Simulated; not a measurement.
# CdSnNa2S4, PBE: a self-consistent calculation at fixed positions

Program: an electronic-structure code (development build), plane waves with its own PAW datasets. The cell is a slab in vacuum. It was generated, and needn't be a real material.

## Input

Lengths are in Å, energies in eV and positions fractional. Keys for the starting density, mixing and convergence are left out.

```yaml
crystal:
  lattice:
    - [6.613592, 0.0, 0.0]
    - [3.32529, 5.637877, 0.0]
    - [0.0, 0.0, 15.128605]
  atoms:
    - { symbol: Cd, position: [0.70555, 0.251363, 0.285461] }
    - { symbol: Sn, position: [0.988048, 0.597446, 0.201144] }
    - { symbol: Na, position: [0.75133, 0.171425, 0.053833] }
    - { symbol: Na, position: [0.444914, 0.798329, 0.115398] }
    - { symbol: S, position: [0.275421, 0.534613, 0.31696] }
    - { symbol: S, position: [0.923675, 0.281102, 0.175854] }
    - { symbol: S, position: [0.288271, 0.568454, 0.0688] }
    - { symbol: S, position: [0.667989, 0.859693, 0.243913] }
kpoints:
  mp_grid: { grid: [3, 3, 1], shift: [0.5, 0.5, 0.0] }
magnetization:
  spin_polarized: false
scf:
  occupations: { method: fermi_dirac }
  lower_state_search: "off"
hamiltonian:
  pseudopotentials: { kind: paw }
  xc: pbe
basis:
  ecutwfc: 420
```

## Result

- Free energy: -20861.3281 eV per cell, -2607.6660 eV per atom (its zero depends on the PAW datasets)
- Energy extrapolated to zero smearing: -20861.3276 eV per cell
- Valence electrons: 76
- k-points at the start of the run: 5
- Spin: not polarised

Electrons near each atom are the smooth valence density's integral over a sphere (radii in Å: Cd 1.40, Sn 1.40, Na 1.40, S 1.32). The spheres may overlap, only waves up to 11 Å⁻¹ are summed, and the values aren't ionic charges.

| Atom | Electrons |
|---|---|
| Cd 1 | 18.75 |
| Sn 2 | 12.65 |
| Na 3 | 8.26 |
| Na 4 | 8.44 |
| S 5 | 5.24 |
| S 6 | 5.53 |
| S 7 | 5.22 |
| S 8 | 5.62 |

Long-wave Fourier components of the smooth valence density, as the integral over the cell of the density times exp(-iG·r), in electrons:

| h k l | d, Å | Re | Im |
|---|---|---|---|
| 0 0 1 | 15.129 | 20.3 | -59.7 |
| 0 0 2 | 7.564 | -28.1 | -17.6 |
| 1 1 0 | 5.713 | 15.8 | 11.1 |
| 1 0 0 | 5.697 | -0.79 | 19.3 |
| 0 1 0 | 5.638 | -10.8 | -8.00 |
| 1 1 1 | 5.345 | 11.1 | -10.9 |
| 1 1 -1 | 5.345 | -5.59 | 6.87 |
| 1 0 1 | 5.331 | 17.6 | -0.69 |
| 1 0 -1 | 5.331 | -17.4 | 2.07 |
| 0 1 1 | 5.283 | -6.65 | 14.3 |
| 0 1 -1 | 5.283 | 6.59 | -5.75 |
| 0 0 3 | 5.043 | 1.78 | 9.25 |
| 1 1 2 | 4.559 | -5.24 | 0.63 |
| 1 1 -2 | 4.559 | 10.4 | -10.9 |

This state isn't known to be the ground state.
